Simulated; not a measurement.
# H6FeMg2SnAuIr, r2SCAN: a self-consistent calculation at fixed positions

Program: an electronic-structure code (development build), plane waves with its own PAW datasets. The cell is a stack of two films. It was generated, and needn't be a real material.

## Input

Lengths are in Å, energies in eV and positions fractional. Keys for the starting density, mixing and convergence are left out.

```yaml
crystal:
  lattice:
    - [4.492341, 0.052304, -0.045143]
    - [2.291468, 3.700279, -0.060212]
    - [-0.075088, -0.072294, 7.083497]
  atoms:
    - { symbol: H, position: [0.260453, 0.305689, 0.378059] }
    - { symbol: H, position: [0.104745, 0.574998, 0.114148] }
    - { symbol: H, position: [0.569453, 0.613931, 0.154195] }
    - { symbol: H, position: [0.761643, 0.279047, 0.403856] }
    - { symbol: H, position: [0.767926, 0.782053, 0.384012] }
    - { symbol: H, position: [0.127791, 0.080067, 0.155112] }
    - { symbol: Fe, position: [0.967869, 0.428233, 0.239464] }
    - { symbol: Mg, position: [0.230775, 0.788081, 0.378707] }
    - { symbol: Mg, position: [0.620379, 0.137224, 0.113196] }
    - { symbol: Sn, position: [0.129819, 0.047503, 0.887229] }
    - { symbol: Au, position: [0.781417, 0.685489, 0.724937] }
    - { symbol: Ir, position: [0.448995, 0.343114, 0.643212] }
kpoints:
  mp_grid: { grid: [5, 5, 3], shift: [0.0, 0.0, 0.0] }
magnetization:
  spin_polarized: false
scf:
  occupations: { method: fermi_dirac }
  lower_state_search: "off"
hamiltonian:
  pseudopotentials: { kind: paw }
  xc: r2scan
basis:
  ecutwfc: 500
```

## Result

- Free energy: -39582.4781 eV per cell, -3298.5398 eV per atom (its zero depends on the PAW datasets)
- Energy extrapolated to zero smearing: -39582.4226 eV per cell
- Valence electrons: 92
- k-points at the start of the run: 38
- Spin: not polarised

Electrons near each atom are the smooth valence density's integral over a sphere (radii in Å: H 0.66, Fe 1.40, Mg 1.40, Sn 1.40, Au 1.40, Ir 1.40). The spheres may overlap, only waves up to 11 Å⁻¹ are summed, and the values aren't ionic charges.

| Atom | Electrons |
|---|---|
| H 1 | 0.76 |
| H 2 | 0.79 |
| H 3 | 0.72 |
| H 4 | 0.65 |
| H 5 | 0.68 |
| H 6 | 0.86 |
| Fe 7 | 17.16 |
| Mg 8 | 9.29 |
| Mg 9 | 9.16 |
| Sn 10 | 12.39 |
| Au 11 | 18.17 |
| Ir 12 | 16.08 |

Long-wave Fourier components of the smooth valence density, as its integral over the cell times exp(-iG·r), in electrons:

| h k l | d, Å | Re | Im |
|---|---|---|---|
| 0 0 1 | 7.081 | -1.93 | 5.98 |
| 1 1 0 | 3.872 | -8.95 | -1.23 |
| 1 0 0 | 3.792 | 6.40 | 3.03 |
| 0 1 0 | 3.673 | -8.52 | -4.24 |
| 0 0 2 | 3.541 | -25.1 | -7.69 |
| 1 1 -1 | 3.438 | 2.12 | -4.36 |
| 1 1 1 | 3.358 | -6.36 | -9.89 |
| 1 0 -1 | 3.352 | 12.0 | 14.8 |
| 1 0 1 | 3.333 | 2.20 | -7.54 |
| 0 1 -1 | 3.288 | 19.0 | -9.94 |
| 0 1 1 | 3.234 | 5.40 | -4.20 |
| 1 1 -2 | 2.650 | -1.31 | -3.85 |
| 1 0 -2 | 2.597 | -25.8 | -27.0 |
| 1 0 2 | 2.579 | 5.77 | 4.96 |

This state isn't known to be the ground state.
